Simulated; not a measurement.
# SnTl2Cl6, PBE: a self-consistent calculation at fixed positions

Program: an electronic-structure code (development build), plane waves with its own PAW datasets. The cell is a slab in vacuum. It was generated, and needn't be a real material.

## Input

Lengths are in Å, energies in eV and positions fractional. Keys for the starting density, mixing and convergence are left out.

```yaml
crystal:
  lattice:
    - [6.988455, 0.0, 0.0]
    - [3.512844, -6.070809, 0.0]
    - [0.0, 0.0, 17.04655]
  atoms:
    - { symbol: Sn, position: [0.238136, 0.117724, 0.158927] }
    - { symbol: Tl, position: [0.495454, 0.513245, 0.246509] }
    - { symbol: Tl, position: [0.853923, 0.852519, 0.077893] }
    - { symbol: Cl, position: [0.011592, 0.46015, 0.252545] }
    - { symbol: Cl, position: [0.328283, 0.31234, 0.09015] }
    - { symbol: Cl, position: [0.318085, 0.816586, 0.110695] }
    - { symbol: Cl, position: [0.014481, 0.019962, 0.250503] }
    - { symbol: Cl, position: [0.519155, 0.983452, 0.267791] }
    - { symbol: Cl, position: [0.85742, 0.333485, 0.08733] }
kpoints:
  mp_grid: { grid: [3, 3, 1], shift: [0.5, 0.5, 0.0] }
magnetization:
  spin_polarized: false
scf:
  occupations: { method: fermi_dirac }
  lower_state_search: "off"
hamiltonian:
  pseudopotentials: { kind: paw }
  xc: pbe
basis:
  ecutwfc: 420
```

## Result

- Free energy: -35395.5360 eV per cell, -3932.8373 eV per atom (its zero depends on the PAW datasets)
- Energy extrapolated to zero smearing: -35395.5360 eV per cell
- Valence electrons: 82
- k-points at the start of the run: 5
- Spin: not polarised

Electrons near each atom are the smooth valence density's integral over a sphere (radii in Å: Sn 1.40, Tl 1.40, Cl 1.28). The spheres may overlap, only waves up to 11 Å⁻¹ are summed, and the values aren't ionic charges.

| Atom | Electrons |
|---|---|
| Sn 1 | 12.74 |
| Tl 2 | 11.09 |
| Tl 3 | 11.06 |
| Cl 4 | 6.17 |
| Cl 5 | 6.38 |
| Cl 6 | 6.47 |
| Cl 7 | 6.20 |
| Cl 8 | 6.16 |
| Cl 9 | 6.20 |

Long-wave Fourier components of the smooth valence density, as its integral over the cell times exp(-iG·r), in electrons:

| h k l | d, Å | Re | Im |
|---|---|---|---|
| 0 0 1 | 17.047 | 34.7 | -62.4 |
| 0 0 2 | 8.523 | -23.0 | -38.0 |
| 0 1 0 | 6.071 | 7.58 | -5.47 |
| 1 1 0 | 6.065 | -3.14 | -7.31 |
| 1 0 0 | 6.049 | 1.38 | -9.61 |
| 0 1 1 | 5.719 | 1.25 | -6.06 |
| 0 1 -1 | 5.719 | 12.1 | 2.62 |
| 1 1 1 | 5.714 | -12.5 | 0.80 |
| 1 1 -1 | 5.714 | 5.19 | -1.44 |
| 1 0 1 | 5.700 | -4.62 | -1.49 |
| 1 0 -1 | 5.700 | 15.3 | -5.05 |
| 0 0 3 | 5.682 | -12.7 | -0.88 |
| 0 1 2 | 4.945 | -1.44 | -3.94 |
| 0 1 -2 | 4.945 | 6.70 | 13.1 |

This state isn't known to be the ground state.
